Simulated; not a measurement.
# YRh3B, r2SCAN: a self-consistent calculation at fixed positions

Program: an electronic-structure code (development build), plane waves with its own PAW datasets. The cell is disordered. It was generated, and needn't be a real material.

## Input

Lengths are in Å, energies in eV and positions fractional. Keys for the starting density, mixing and convergence are left out.

```yaml
crystal:
  lattice:
    - [4.215063, -0.389991, -0.158532]
    - [0.516762, 4.170992, -0.454922]
    - [-0.524211, -0.438584, 4.256719]
  atoms:
    - { symbol: "Y", position: [0.201009, 0.204514, 0.545984] }
    - { symbol: Rh, position: [0.666157, 0.51567, 0.368944] }
    - { symbol: Rh, position: [0.152317, 0.654736, 0.096156] }
    - { symbol: Rh, position: [0.763018, 0.987909, 0.834211] }
    - { symbol: B, position: [0.345685, 0.730279, 0.69661] }
kpoints:
  mp_grid: { grid: [4, 5, 4], shift: [0.5, 0.0, 0.0] }
magnetization:
  spin_polarized: false
scf:
  occupations: { method: gaussian, width: 0.0728 }
  lower_state_search: "off"
hamiltonian:
  pseudopotentials: { kind: paw }
  xc: r2scan
basis:
  ecutwfc: 500
```

## Result

- Free energy: -23260.7041 eV per cell, -4652.1408 eV per atom (its zero depends on the PAW datasets)
- Energy extrapolated to zero smearing: -23260.6980 eV per cell
- Valence electrons: 65
- k-points at the start of the run: 40
- Spin: not polarised

Electrons near each atom are the smooth valence density's integral over a sphere (radii in Å: Y 1.40, Rh 1.40, B 1.15). The spheres may overlap, only waves up to 11 Å⁻¹ are summed, and the values aren't ionic charges.

| Atom | Electrons |
|---|---|
| Y 1 | 9.44 |
| Rh 2 | 16.55 |
| Rh 3 | 16.64 |
| Rh 4 | 16.54 |
| B 5 | 3.15 |

Long-wave Fourier components of the smooth valence density, as its integral over the cell times exp(-iG·r), in electrons:

| h k l | d, Å | Re | Im |
|---|---|---|---|
| 1 0 0 | 4.189 | 3.02 | 5.32 |
| 0 0 1 | 4.160 | 0.98 | -1.81 |
| 0 1 0 | 4.122 | -5.63 | 8.28 |
| 0 1 -1 | 3.313 | 1.14 | -9.90 |
| 1 0 -1 | 3.191 | 13.4 | -3.94 |
| 1 1 0 | 2.941 | 5.05 | 7.37 |
| 1 -1 0 | 2.935 | 1.45 | 2.75 |
| 1 1 -1 | 2.760 | 12.1 | 26.7 |
| 1 0 1 | 2.759 | 2.69 | -2.03 |
| 0 1 1 | 2.652 | 10.4 | 28.5 |
| 1 -1 1 | 2.462 | -27.3 | 11.7 |
| 1 -1 -1 | 2.339 | -0.32 | 5.60 |
| 1 1 1 | 2.154 | -4.28 | 11.9 |
| 2 0 0 | 2.095 | -15.8 | -13.1 |

This state isn't known to be the ground state.
